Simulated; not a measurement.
# Rh2Bi4, PBE: a self-consistent calculation at fixed positions

Program: an electronic-structure code (development build), plane waves with its own PAW datasets. The cell is a known structure type with other elements put in, at an estimated volume. It was generated, and needn't be a real material.

## Input

Lengths are in Å, energies in eV and positions fractional. Keys for the starting density, mixing and convergence are left out.

```yaml
crystal:
  lattice:
    - [-3.32285387, 3.32285387, 2.90314155]
    - [3.32285387, -3.32285387, 2.90314155]
    - [3.32285387, 3.32285387, -2.90314155]
  atoms:
    - { symbol: Rh, position: [0.25, 0.25, 0.0] }
    - { symbol: Rh, position: [0.75, 0.75, 0.0] }
    - { symbol: Bi, position: [0.666, 0.166, 0.832] }
    - { symbol: Bi, position: [0.166, 0.334, 0.5] }
    - { symbol: Bi, position: [0.334, 0.834, 0.168] }
    - { symbol: Bi, position: [0.834, 0.666, 0.5] }
kpoints:
  mp_grid: { grid: [4, 4, 4], shift: [0.5, 0.5, 0.5] }
magnetization:
  spin_polarized: false
scf:
  occupations: { method: fermi_dirac }
  lower_state_search: "off"
hamiltonian:
  pseudopotentials: { kind: paw }
  xc: pbe
basis:
  ecutwfc: 420
```

## Result

- Free energy: -62392.0692 eV per cell, -10398.6782 eV per atom (its zero depends on the PAW datasets)
- Energy extrapolated to zero smearing: -62392.0104 eV per cell
- Valence electrons: 94
- k-points at the start of the run: 11
- Spin: not polarised

Electrons near each atom are the smooth valence density's integral over a sphere (radii in Å: Rh 1.40, Bi 1.40). The spheres may overlap, only waves up to 11 Å⁻¹ are summed, and the values aren't ionic charges.

| Atom | Electrons |
|---|---|
| Rh 1 | 16.35 |
| Rh 2 | 16.35 |
| Bi 3 | 12.91 |
| Bi 4 | 12.91 |
| Bi 5 | 12.91 |
| Bi 6 | 12.91 |

Long-wave Fourier components of the smooth valence density, as its integral over the cell times exp(-iG·r), in electrons:

| h k l | d, Å | Re | Im |
|---|---|---|---|
| 0 0 1 | 4.699 | 16.6 | 0.00 |
| 1 -1 0 | 4.699 | 16.6 | 0.00 |
| 1 -1 -1 | 3.323 | 6.12 | 0.00 |
| 1 -1 1 | 3.323 | 6.12 | 0.00 |
| 1 1 -1 | 2.903 | 9.47 | 0.00 |
| 0 1 1 | 2.646 | 20.4 | 0.00 |
| 1 -2 0 | 2.646 | -20.4 | 0.00 |
| 1 -2 1 | 2.646 | 20.4 | 0.00 |
| 2 -1 0 | 2.646 | 20.4 | 0.00 |
| 2 -1 -1 | 2.646 | -20.4 | 0.00 |
| 0 1 -2 | 2.646 | -20.4 | 0.00 |
| 1 0 1 | 2.646 | -20.4 | 0.00 |
| 1 0 -2 | 2.646 | 20.4 | 0.00 |
| 0 2 -1 | 2.470 | -24.1 | 0.00 |

This state isn't known to be the ground state.
